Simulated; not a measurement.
# Sm2Mn4Ge4, PBE +U: a self-consistent calculation at fixed positions

Program: an electronic-structure code (development build), plane waves with its own PAW datasets. The cell is a known structure type with other elements put in, at an estimated volume. It was generated, and needn't be a real material.

## Input

Lengths are in Å, energies in eV and positions fractional. Keys for the starting density, mixing and convergence are left out.

```yaml
crystal:
  lattice:
    - [2.09596708, 6.28790125, -5.23007686]
    - [4.19193417, 0.0, 0.0]
    - [-2.09596708, 2.09596708, 5.23007686]
  atoms:
    - { symbol: Sm, position: [0.0, 0.0, 0.0], spin: 5.0 }
    - { symbol: Sm, position: [0.5, 0.0, 0.5], spin: 5.0 }
    - { symbol: Mn, position: [0.125, 0.25, 0.625], spin: 4.5 }
    - { symbol: Mn, position: [0.625, 0.25, 0.125], spin: 4.5 }
    - { symbol: Mn, position: [0.375, 0.75, 0.875], spin: 4.5 }
    - { symbol: Mn, position: [0.875, 0.75, 0.375], spin: 4.5 }
    - { symbol: Ge, position: [0.31225, 0.3755, 0.06325] }
    - { symbol: Ge, position: [0.81225, 0.3755, 0.56325] }
    - { symbol: Ge, position: [0.18775, 0.6245, 0.43675] }
    - { symbol: Ge, position: [0.68775, 0.6245, 0.93675] }
kpoints:
  mp_grid: { grid: [3, 5, 4], shift: [0.0, 0.5, 0.5] }
magnetization:
  spin_polarized: true
scf:
  occupations: { method: fermi_dirac }
hamiltonian:
  pseudopotentials: { kind: paw }
  xc: pbe
  hubbard:
    projectors: all-electron-ortho-atomic
    sites: [{ species: Sm, l: f, u: 4.05, j: 0.77 }]
basis:
  ecutwfc: 420
```

## Result

- Free energy: -49267.5924 eV per cell, -4926.7592 eV per atom (its zero depends on the PAW datasets)
- Energy extrapolated to zero smearing: -49267.4368 eV per cell
- Valence electrons: 148
- k-points at the start of the run: 30 (the crystal's symmetry wasn't imposed)
- Spin: collinear
- Total spin moment of the cell: about 11.2 μB

Electrons near each atom are the smooth valence density's integral over a sphere (radii in Å: Sm 1.40, Mn 1.40, Ge 1.40). The spheres may overlap, only waves up to 11 Å⁻¹ are summed, and the values aren't ionic charges. The spin moments are the program's own, from other spheres that don't overlap.

| Atom | Electrons | Spin moment, μB |
|---|---|---|
| Sm 1 | 13.72 | 5.55 |
| Sm 2 | 13.72 | 5.55 |
| Mn 3 | 14.54 | 2.88 |
| Mn 4 | 14.54 | 2.88 |
| Mn 5 | 14.53 | -2.96 |
| Mn 6 | 14.53 | -2.96 |
| Ge 7 | 13.30 | -0.01 |
| Ge 8 | 13.30 | -0.01 |
| Ge 9 | 13.30 | -0.01 |
| Ge 10 | 13.30 | -0.01 |

Long-wave Fourier components of the smooth valence density, as its integral over the cell times exp(-iG·r), in electrons:

| h k l | d, Å | Re | Im |
|---|---|---|---|
| 1 0 -1 | 5.230 | -26.9 | 0.00 |
| 0 1 0 | 3.891 | -9.78 | -0.01 |
| 1 1 -1 | 3.891 | -9.78 | 0.00 |
| 2 0 0 | 3.891 | -9.78 | -0.01 |
| 1 0 1 | 3.891 | -9.79 | 0.00 |
| 1 -1 1 | 2.964 | 14.4 | 0.00 |
| 2 1 0 | 2.964 | 14.4 | 0.00 |
| 1 -1 -1 | 2.681 | 40.9 | -0.01 |
| 3 0 -1 | 2.681 | 40.9 | 0.01 |
| 2 1 -2 | 2.681 | 40.9 | -0.01 |
| 0 0 2 | 2.681 | 40.9 | 0.00 |
| 2 0 -2 | 2.615 | 17.0 | 0.00 |
| 2 -1 0 | 2.579 | 52.4 | 0.00 |
| 1 1 1 | 2.579 | 52.4 | 0.00 |

This state isn't known to be the ground state. An open f shell has many self-consistent states, and a run often ends in a higher one.
